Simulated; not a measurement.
# Ti2Te4, PBE: a self-consistent calculation at fixed positions

Program: an electronic-structure code (development build), plane waves with its own PAW datasets. The cell is a crystal's, with a point defect. It was generated, and needn't be a real material.

## Input

Lengths are in Å, energies in eV and positions fractional. Keys for the starting density, mixing and convergence are left out.

```yaml
crystal:
  lattice:
    - [5.725843, 3.197037, 0.183226]
    - [-1.915347, 3.208698, 0.005823]
    - [3.974283, 0.09455, 6.87624]
  atoms:
    - { symbol: Ti, position: [0.999676, 0.008382, 0.010502] }
    - { symbol: Te, position: [0.504366, 0.482859, 0.007687] }
    - { symbol: Ti, position: [0.044504, 0.651635, 0.234824] }
    - { symbol: Te, position: [0.545453, 0.126321, 0.239848] }
    - { symbol: Te, position: [0.456305, 0.886863, 0.738394] }
    - { symbol: Te, position: [0.973789, 0.359816, 0.746743] }
kpoints:
  mp_grid: { grid: [3, 5, 3], shift: [0.0, 0.0, 0.0] }
magnetization:
  spin_polarized: false
scf:
  occupations: { method: cold, width: 0.0235 }
  lower_state_search: "off"
hamiltonian:
  pseudopotentials: { kind: paw }
  xc: pbe
basis:
  ecutwfc: 420
```

## Result

- Free energy: -32915.8791 eV per cell, -5485.9799 eV per atom (its zero depends on the PAW datasets)
- Energy extrapolated to zero smearing: -32915.8792 eV per cell
- Valence electrons: 88
- k-points at the start of the run: 23
- Spin: not polarised

Electrons near each atom are the smooth valence density's integral over a sphere (radii in Å: Ti 1.40, Te 1.40). The spheres may overlap, only waves up to 11 Å⁻¹ are summed, and the values aren't ionic charges.

| Atom | Electrons |
|---|---|
| Ti 1 | 11.01 |
| Te 2 | 14.30 |
| Ti 3 | 10.70 |
| Te 4 | 14.26 |
| Te 5 | 14.13 |
| Te 6 | 14.13 |

Long-wave Fourier components of the smooth valence density, as its integral over the cell times exp(-iG·r), in electrons:

| h k l | d, Å | Re | Im |
|---|---|---|---|
| 0 0 1 | 6.780 | 25.4 | 2.25 |
| 1 0 1 | 6.027 | 0.13 | 4.13 |
| 1 0 0 | 5.773 | -6.02 | -0.11 |
| 1 0 2 | 3.819 | -0.71 | 1.32 |
| 1 0 -1 | 3.628 | -3.52 | -2.30 |
| 0 1 0 | 3.605 | 1.72 | -3.98 |
| 0 1 -1 | 3.597 | -2.97 | -0.12 |
| 0 0 2 | 3.390 | -20.5 | -7.08 |
| 1 -1 1 | 3.286 | -3.18 | -5.08 |
| 2 0 1 | 3.274 | 0.06 | 0.46 |
| 1 1 0 | 3.205 | -0.15 | -0.52 |
| 2 0 2 | 3.014 | -14.9 | -5.17 |
| 1 -1 2 | 2.985 | 44.6 | -0.13 |
| 1 1 1 | 2.932 | 46.5 | -1.56 |

This state isn't known to be the ground state.
